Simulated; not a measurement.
# CuF3, PBE: a self-consistent calculation at fixed positions

Program: an electronic-structure code (development build), plane waves with its own PAW datasets. The cell is a known structure type with other elements put in, at an estimated volume. It was generated, and needn't be a real material.

## Input

Lengths are in Å, energies in eV and positions fractional. Keys for the starting density, mixing and convergence are left out.

```yaml
crystal:
  lattice:
    - [3.66468608, 0.0, 0.0]
    - [0.0, 3.66468608, 0.0]
    - [0.0, 0.0, 3.66468608]
  atoms:
    - { symbol: Cu, position: [0.0, 0.0, 0.0], spin: 2.0 }
    - { symbol: F, position: [0.5, 0.0, 0.0] }
    - { symbol: F, position: [0.0, 0.5, 0.0] }
    - { symbol: F, position: [0.0, 0.0, 0.5] }
kpoints:
  mp_grid: { grid: [5, 5, 5], shift: [0.5, 0.5, 0.5] }
magnetization:
  spin_polarized: true
scf:
  occupations: { method: fermi_dirac, width: 0.0972 }
hamiltonian:
  pseudopotentials: { kind: paw }
  xc: pbe
basis:
  ecutwfc: 420
```

## Result

- Free energy: -9047.0958 eV per cell, -2261.7739 eV per atom (its zero depends on the PAW datasets)
- Energy extrapolated to zero smearing: -9047.0834 eV per cell
- Valence electrons: 40
- k-points at the start of the run: 10
- Spin: collinear, with every site's spin moment under 0.01 μB

Electrons near each atom are the smooth valence density's integral over a sphere (radii in Å: Cu 1.40, F 0.96). The spheres may overlap, only waves up to 11 Å⁻¹ are summed, and the values aren't ionic charges.

| Atom | Electrons |
|---|---|
| Cu 1 | 20.24 |
| F 2 | 6.73 |
| F 3 | 6.73 |
| F 4 | 6.73 |

Long-wave Fourier components of the smooth valence density, as its integral over the cell times exp(-iG·r), in electrons:

| h k l | d, Å | Re | Im |
|---|---|---|---|
| 0 0 1 | 3.665 | 21.2 | 0.00 |
| 0 1 0 | 3.665 | 21.2 | 0.00 |
| 1 0 0 | 3.665 | 21.2 | 0.00 |
| 0 1 1 | 2.591 | 8.27 | 0.00 |
| 0 1 -1 | 2.591 | 8.27 | 0.00 |
| 1 0 1 | 2.591 | 8.27 | 0.00 |
| 1 0 -1 | 2.591 | 8.27 | 0.00 |
| 1 1 0 | 2.591 | 8.27 | 0.00 |
| 1 -1 0 | 2.591 | 8.27 | 0.00 |
| 1 1 1 | 2.116 | -0.83 | 0.00 |
| 1 1 -1 | 2.116 | -0.83 | 0.00 |
| 1 -1 1 | 2.116 | -0.83 | 0.00 |
| 1 -1 -1 | 2.116 | -0.83 | 0.00 |
| 0 0 2 | 1.832 | 21.3 | 0.00 |

This state isn't known to be the ground state.
